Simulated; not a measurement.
# Ru4N8, PBE with spin-orbit coupling: a self-consistent calculation at fixed positions

Program: an electronic-structure code (development build), plane waves with its own PAW datasets. The cell is a known structure type with other elements put in, at an estimated volume. It was generated, and needn't be a real material.

## Input

Lengths are in Å, energies in eV and positions fractional. Keys for the starting density, mixing and convergence are left out.

```yaml
crystal:
  lattice:
    - [5.374503, 0.0, 0.0]
    - [0.0, 5.374503, 0.0]
    - [0.0, 0.0, 5.374503]
  atoms:
    - { symbol: Ru, position: [0.0, 0.0, 0.0] }
    - { symbol: Ru, position: [0.5, 0.0, 0.5] }
    - { symbol: Ru, position: [0.5, 0.5, 0.0] }
    - { symbol: Ru, position: [0.0, 0.5, 0.5] }
    - { symbol: "N", position: [0.625, 0.625, 0.625] }
    - { symbol: "N", position: [0.875, 0.375, 0.125] }
    - { symbol: "N", position: [0.125, 0.875, 0.375] }
    - { symbol: "N", position: [0.375, 0.125, 0.875] }
    - { symbol: "N", position: [0.375, 0.375, 0.375] }
    - { symbol: "N", position: [0.125, 0.625, 0.875] }
    - { symbol: "N", position: [0.875, 0.125, 0.625] }
    - { symbol: "N", position: [0.625, 0.875, 0.125] }
kpoints:
  mp_grid: { grid: [4, 4, 4], shift: [0.5, 0.5, 0.5] }
magnetization:
  noncollinear: true
  spin_orbit: true
scf:
  occupations: { method: fermi_dirac }
hamiltonian:
  pseudopotentials: { kind: paw_fr }
  xc: pbe
basis:
  ecutwfc: 420
```

## Result

- Free energy: -26574.2288 eV per cell, -2214.5191 eV per atom (its zero depends on the PAW datasets)
- Energy extrapolated to zero smearing: -26574.0031 eV per cell
- Valence electrons: 104
- k-points at the start of the run: 4
- Spin: spinor wavefunctions, with every site's spin moment under 0.01 μB

Electrons near each atom are the smooth valence density's integral over a sphere (radii in Å: Ru 1.40, N 1.02). The spheres may overlap, only waves up to 11 Å⁻¹ are summed, and the values aren't ionic charges.

| Atom | Electrons |
|---|---|
| Ru 1 | 14.79 |
| Ru 2 | 14.79 |
| Ru 3 | 14.79 |
| Ru 4 | 14.79 |
| N 5 | 4.46 |
| N 6 | 4.46 |
| N 7 | 4.46 |
| N 8 | 4.46 |
| N 9 | 4.46 |
| N 10 | 4.46 |
| N 11 | 4.46 |
| N 12 | 4.46 |

Long-wave Fourier components of the smooth valence density, as its integral over the cell times exp(-iG·r), in electrons:

| h k l | d, Å | Re | Im |
|---|---|---|---|
| 1 1 1 | 3.103 | 29.6 | 0.00 |
| 1 1 -1 | 3.103 | 29.6 | 0.00 |
| 1 -1 1 | 3.103 | 29.6 | 0.00 |
| 1 -1 -1 | 3.103 | 29.6 | 0.00 |
| 0 0 2 | 2.687 | 34.0 | 0.00 |
| 0 2 0 | 2.687 | 34.0 | 0.00 |
| 2 0 0 | 2.687 | 34.0 | 0.00 |
| 0 2 1 | 2.404 | 14.6 | 0.00 |
| 0 2 -1 | 2.404 | -14.6 | 0.00 |
| 1 0 2 | 2.404 | 14.6 | 0.00 |
| 1 0 -2 | 2.404 | -14.6 | 0.00 |
| 2 1 0 | 2.404 | 14.6 | 0.00 |
| 2 -1 0 | 2.404 | -14.6 | 0.00 |
| 1 1 2 | 2.194 | -9.10 | 0.00 |

A later search on this cell and these settings reached a state 2.8 meV per atom lower, so the state above isn't the ground state.
